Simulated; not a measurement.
# Bi2O2Br2, a composed functional: a self-consistent calculation at fixed positions

Program: an electronic-structure code (development build), plane waves with its own PAW datasets. The cell matches entry 9011783 of the Crystallography Open Database, at 1.046 times its volume per atom.

## Input

Lengths are in Å, energies in eV and positions fractional. Keys for the starting density, mixing and convergence are left out.

```yaml
crystal:
  lattice:
    - [3.97890425, 0.0, 0.0]
    - [0.0, 3.97890425, 0.0]
    - [0.0, 0.0, 8.23186568]
  atoms:
    - { symbol: Bi, position: [0.0, 0.5, 0.153] }
    - { symbol: Bi, position: [0.5, 0.0, 0.847] }
    - { symbol: O, position: [0.0, 0.0, 0.0] }
    - { symbol: O, position: [0.5, 0.5, 0.0] }
    - { symbol: Br, position: [0.0, 0.5, 0.65] }
    - { symbol: Br, position: [0.5, 0.0, 0.35] }
kpoints:
  mp_grid: { grid: [5, 5, 3], shift: [0.0, 0.0, 0.0] }
magnetization:
  spin_polarized: false
scf:
  occupations: { method: fermi_dirac, width: 0.0114 }
  lower_state_search: "off"
hamiltonian:
  pseudopotentials: { kind: paw }
  xc: { exchange: r2scan, correlation: pbesol }
basis:
  ecutwfc: 500
```

## Result

- Free energy: -31592.2010 eV per cell, -5265.3668 eV per atom (its zero depends on the PAW datasets)
- Energy extrapolated to zero smearing: -31592.2010 eV per cell
- Valence electrons: 56
- k-points at the start of the run: 12
- Spin: not polarised

Electrons near each atom are the smooth valence density's integral over a sphere (radii in Å: Bi 1.40, O 0.95, Br 1.40). The spheres may overlap, only waves up to 11 Å⁻¹ are summed, and the values aren't ionic charges.

| Atom | Electrons |
|---|---|
| Bi 1 | 12.49 |
| Bi 2 | 12.49 |
| O 3 | 5.69 |
| O 4 | 5.69 |
| Br 5 | 6.10 |
| Br 6 | 6.10 |

Long-wave Fourier components of the smooth valence density, as its integral over the cell times exp(-iG·r), in electrons:

| h k l | d, Å | Re | Im |
|---|---|---|---|
| 0 0 1 | 8.232 | 19.5 | 0.00 |
| 0 0 2 | 4.116 | 0.65 | 0.00 |
| 0 1 1 | 3.582 | 0.00 | 8.82 |
| 0 1 -1 | 3.582 | 0.00 | -8.82 |
| 1 0 1 | 3.582 | 0.00 | -8.82 |
| 1 0 -1 | 3.582 | 0.00 | 8.82 |
| 0 1 2 | 2.861 | 0.00 | 18.9 |
| 0 1 -2 | 2.861 | 0.00 | -18.9 |
| 1 0 2 | 2.861 | 0.00 | -18.9 |
| 1 0 -2 | 2.861 | 0.00 | 18.9 |
| 1 1 0 | 2.813 | -11.0 | 0.00 |
| 1 -1 0 | 2.813 | -11.0 | 0.00 |
| 0 0 3 | 2.744 | -0.76 | 0.00 |
| 1 1 1 | 2.662 | 3.09 | 0.00 |

This state isn't known to be the ground state.
